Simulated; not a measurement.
# Pd12Y6In2Zn6N2, RPBE: a self-consistent calculation at fixed positions

Program: an electronic-structure code (development build), plane waves with its own PAW datasets. The cell is a stack of two films. It was generated, and needn't be a real material.

## Input

Lengths are in Å, energies in eV and positions fractional. Keys for the starting density, mixing and convergence are left out.

```yaml
crystal:
  lattice:
    - [4.058346, 0.167948, -0.008929]
    - [-0.167948, -3.826895, 0.064872]
    - [-0.083641, -0.607675, 37.697031]
  atoms:
    - { symbol: Pd, position: [0.145191, 0.409958, 0.096548] }
    - { symbol: Pd, position: [0.644676, 0.899693, 0.218363] }
    - { symbol: Pd, position: [0.18725, 0.407809, 0.347176] }
    - { symbol: Pd, position: [0.657548, 0.917303, 0.473396] }
    - { symbol: Pd, position: [0.141125, 0.409543, 0.600275] }
    - { symbol: Pd, position: [0.637248, 0.885793, 0.728601] }
    - { symbol: Pd, position: [0.673716, 0.88216, 0.096166] }
    - { symbol: Pd, position: [0.172096, 0.390609, 0.221038] }
    - { symbol: Pd, position: [0.605503, 0.892734, 0.347144] }
    - { symbol: Pd, position: [0.125114, 0.407702, 0.476063] }
    - { symbol: Pd, position: [0.635709, 0.891741, 0.598198] }
    - { symbol: Pd, position: [0.133399, 0.436004, 0.723466] }
    - { symbol: "Y", position: [0.679586, 0.411776, 0.035409] }
    - { symbol: "Y", position: [0.161789, 0.868796, 0.159671] }
    - { symbol: "Y", position: [0.653368, 0.408296, 0.284675] }
    - { symbol: "Y", position: [0.156111, 0.89727, 0.412496] }
    - { symbol: "Y", position: [0.666268, 0.44138, 0.535694] }
    - { symbol: "Y", position: [0.169445, 0.903902, 0.661689] }
    - { symbol: In, position: [0.590878, 0.638853, 0.849447] }
    - { symbol: In, position: [0.624125, 0.672273, 0.962707] }
    - { symbol: Zn, position: [0.57988, 0.167906, 0.795106] }
    - { symbol: Zn, position: [0.618403, 0.193531, 0.903795] }
    - { symbol: Zn, position: [0.11534, 0.116051, 0.847229] }
    - { symbol: Zn, position: [0.115312, 0.131725, 0.959362] }
    - { symbol: Zn, position: [0.096026, 0.680765, 0.797142] }
    - { symbol: Zn, position: [0.098642, 0.681634, 0.902352] }
    - { symbol: "N", position: [0.098695, 0.174915, 0.792387] }
    - { symbol: "N", position: [0.091359, 0.237424, 0.905912] }
kpoints:
  mp_grid: { grid: [5, 5, 1], shift: [0.5, 0.5, 0.5] }
magnetization:
  spin_polarized: false
scf:
  occupations: { method: fermi_dirac }
  lower_state_search: "off"
hamiltonian:
  pseudopotentials: { kind: paw }
  xc: rpbe
total_charge: 1
basis:
  ecutwfc: 420
```

## Result

- Free energy: -138842.5326 eV per cell, -4958.6619 eV per atom (its zero depends on the PAW datasets)
- Energy extrapolated to zero smearing: -138842.2584 eV per cell
- Valence electrons: 389
- k-points at the start of the run: 13
- Spin: not polarised

Electrons near each atom are the smooth valence density's integral over a sphere (radii in Å: Pd 1.40, Y 1.40, In 1.40, Zn 1.40, N 1.02). The spheres may overlap, only waves up to 11 Å⁻¹ are summed, and the values aren't ionic charges.

| Atom | Electrons |
|---|---|
| Pd 1 | 17.21 |
| Pd 2 | 17.22 |
| Pd 3 | 17.25 |
| Pd 4 | 17.23 |
| Pd 5 | 17.21 |
| Pd 6 | 17.12 |
| Pd 7 | 17.21 |
| Pd 8 | 17.22 |
| Pd 9 | 17.26 |
| Pd 10 | 17.23 |
| Pd 11 | 17.21 |
| Pd 12 | 17.15 |
| Y 13 | 8.75 |
| Y 14 | 8.73 |
| Y 15 | 8.68 |
| Y 16 | 8.68 |
| Y 17 | 8.72 |
| Y 18 | 8.70 |
| In 19 | 11.74 |
| In 20 | 11.62 |
| Zn 21 | 11.55 |
| Zn 22 | 11.68 |
| Zn 23 | 11.58 |
| Zn 24 | 11.38 |
| Zn 25 | 11.81 |
| Zn 26 | 12.14 |
| N 27 | 4.91 |
| N 28 | 5.09 |

Long-wave Fourier components of the smooth valence density, as its integral over the cell times exp(-iG·r), in electrons:

| h k l | d, Å | Re | Im |
|---|---|---|---|
| 0 0 1 | 37.681 | 4.72 | 19.9 |
| 0 0 2 | 18.841 | -16.7 | 16.4 |
| 0 0 3 | 12.560 | -25.4 | 1.75 |
| 0 0 4 | 9.420 | -12.8 | -3.56 |
| 0 0 5 | 7.536 | -13.1 | 9.17 |
| 0 0 6 | 6.280 | -30.1 | 6.47 |
| 0 0 7 | 5.383 | -52.0 | -27.7 |
| 0 0 8 | 4.710 | 12.0 | 126 |
| 0 0 9 | 4.187 | 10.4 | -33.4 |
| 1 0 0 | 4.047 | 3.77 | -7.92 |
| 1 0 -1 | 4.025 | 0.69 | -7.80 |
| 1 0 1 | 4.023 | 8.92 | 15.4 |
| 1 0 -2 | 3.959 | -2.62 | 18.8 |
| 1 0 2 | 3.955 | 7.17 | 13.4 |

This state isn't known to be the ground state.
